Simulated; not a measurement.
# DyTb, r2SCAN +U: a self-consistent calculation at fixed positions

Program: an electronic-structure code (development build), plane waves with its own PAW datasets. The cell is a known structure type with other elements put in, then strained and with its atoms displaced. It was generated, and needn't be a real material.

## Input

Lengths are in Å, energies in eV and positions fractional. Keys for the starting density, mixing and convergence are left out.

```yaml
crystal:
  lattice:
    - [3.848937, 0.002452, 0.003516]
    - [0.002452, 3.802126, -0.005277]
    - [0.003516, -0.005277, 3.841844]
  atoms:
    - { symbol: Dy, position: [0.004213, 0.057058, 0.990946], spin: 5.0 }
    - { symbol: Tb, position: [0.452905, 0.512059, 0.529356], spin: 6.0 }
kpoints:
  mp_grid: { grid: [5, 5, 5], shift: [0.5, 0.5, 0.5] }
magnetization:
  spin_polarized: true
scf:
  occupations: { method: cold, width: 0.1055 }
hamiltonian:
  pseudopotentials: { kind: paw }
  xc: r2scan
  hubbard:
    projectors: all-electron-ortho-atomic
    sites: [{ species: Tb, l: f, u: 6.06, j: 0.82 }]
basis:
  ecutwfc: 500
```

## Result

- Free energy: -20574.3834 eV per cell, -10287.1917 eV per atom (its zero depends on the PAW datasets)
- Energy extrapolated to zero smearing: -20574.3800 eV per cell
- Valence electrons: 39
- k-points at the start of the run: 63
- Spin: collinear
- Total spin moment of the cell: about 12.0 μB

Electrons near each atom are the smooth valence density's integral over a sphere (radii in Å: Dy 1.40, Tb 1.40). The spheres may overlap, only waves up to 11 Å⁻¹ are summed, and the values aren't ionic charges. The spin moments are the program's own, from other spheres that don't overlap.

| Atom | Electrons | Spin moment, μB |
|---|---|---|
| Dy 1 | 17.91 | 4.98 |
| Tb 2 | 16.84 | 6.32 |

Eigenvalues of the Hubbard occupation matrices (spin up; spin down):

- Tb 2 4f: 1.00 1.00 1.00 1.00 1.00 1.00 1.00; 0.00 0.00 0.00 0.00 0.00 0.00 1.00

Long-wave Fourier components of the smooth valence density, as its integral over the cell times exp(-iG·r), in electrons:

| h k l | d, Å | Re | Im |
|---|---|---|---|
| 1 0 0 | 3.849 | 1.66 | -4.35 |
| 0 0 1 | 3.842 | 1.28 | 3.32 |
| 0 1 0 | 3.802 | 0.19 | -4.08 |
| 1 0 1 | 2.722 | 22.1 | 1.53 |
| 1 0 -1 | 2.717 | 20.9 | 3.89 |
| 1 1 0 | 2.707 | 20.9 | -2.06 |
| 0 1 -1 | 2.706 | 21.0 | -3.54 |
| 1 -1 0 | 2.703 | 20.7 | 7.58 |
| 0 1 1 | 2.699 | 21.2 | -6.13 |
| 1 -1 1 | 2.214 | 0.48 | 2.07 |
| 1 1 -1 | 2.213 | 0.83 | -7.44 |
| 1 1 1 | 2.212 | 0.55 | -3.41 |
| 1 -1 -1 | 2.207 | 1.98 | -1.90 |
| 2 0 0 | 1.925 | 14.3 | 3.61 |

This state isn't known to be the ground state. An open f shell has many self-consistent states, and a run often ends in a higher one.
